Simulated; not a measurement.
# Pt3Ce3Mg3, a composed functional: a self-consistent calculation at fixed positions

Program: an electronic-structure code (development build), plane waves with its own PAW datasets. The cell is a crystal's, with a point defect. It was generated, and needn't be a real material.

## Input

Lengths are in Å, energies in eV and positions fractional. Keys for the starting density, mixing and convergence are left out.

```yaml
crystal:
  lattice:
    - [7.53806, -0.010857, -0.015393]
    - [-3.778433, 6.515132, 0.007512]
    - [-0.008437, -0.000117, 4.10003]
  atoms:
    - { symbol: Pt, position: [0.000845, 0.008562, 0.013005] }
    - { symbol: Ce, position: [0.421608, 0.001009, 0.993481] }
    - { symbol: Ce, position: [0.592474, 0.596323, 0.998866] }
    - { symbol: Ce, position: [0.997683, 0.403507, 0.006569] }
    - { symbol: Mg, position: [0.773438, 0.000258, 0.499593] }
    - { symbol: Pt, position: [0.231759, 0.23717, 0.494211] }
    - { symbol: Mg, position: [0.995866, 0.763547, 0.498944] }
    - { symbol: Pt, position: [0.665078, 0.339427, 0.490195] }
    - { symbol: Mg, position: [0.334034, 0.668831, 0.50304] }
kpoints:
  mp_grid: { grid: [3, 3, 5], shift: [0.0, 0.0, 0.0] }
magnetization:
  spin_polarized: false
scf:
  occupations: { method: fermi_dirac, width: 0.0334 }
  lower_state_search: standard
hamiltonian:
  pseudopotentials: { kind: paw }
  xc: { exchange: r2scan, correlation: pbe }
basis:
  ecutwfc: 500
```

## Result

- Free energy: -63154.6600 eV per cell, -7017.1844 eV per atom (its zero depends on the PAW datasets)
- Energy extrapolated to zero smearing: -63154.6334 eV per cell
- Valence electrons: 120
- k-points at the start of the run: 23
- Spin: not polarised

Electrons near each atom are the smooth valence density's integral over a sphere (radii in Å: Pt 1.40, Ce 1.40, Mg 1.40). The spheres may overlap, only waves up to 11 Å⁻¹ are summed, and the values aren't ionic charges.

| Atom | Electrons |
|---|---|
| Pt 1 | 17.16 |
| Ce 2 | 9.29 |
| Ce 3 | 9.30 |
| Ce 4 | 9.30 |
| Mg 5 | 9.15 |
| Pt 6 | 16.95 |
| Mg 7 | 9.07 |
| Pt 8 | 17.02 |
| Mg 9 | 9.19 |

Long-wave Fourier components of the smooth valence density, as the integral over the cell of the density times exp(-iG·r), in electrons:

| h k l | d, Å | Re | Im |
|---|---|---|---|
| 1 -1 0 | 6.532 | 15.8 | -4.17 |
| 1 0 0 | 6.515 | 8.76 | -0.01 |
| 0 1 0 | 6.510 | 8.08 | -13.6 |
| 0 0 1 | 4.100 | -17.3 | -2.34 |
| 2 -1 0 | 3.769 | 22.3 | -5.08 |
| 1 -2 0 | 3.766 | 19.6 | 9.37 |
| 1 1 0 | 3.756 | 14.5 | -0.48 |
| 1 -1 -1 | 3.478 | 4.12 | 6.44 |
| 1 0 -1 | 3.476 | 7.80 | 2.15 |
| 0 1 -1 | 3.469 | 11.1 | 8.28 |
| 0 1 1 | 3.469 | 8.31 | 7.58 |
| 1 -1 1 | 3.467 | 3.05 | 4.11 |
| 1 0 1 | 3.465 | 8.69 | -0.39 |
| 2 -2 0 | 3.266 | 8.65 | 5.38 |

This state isn't known to be the ground state. Spin polarisation was switched off, and a magnetic state may lie much lower.
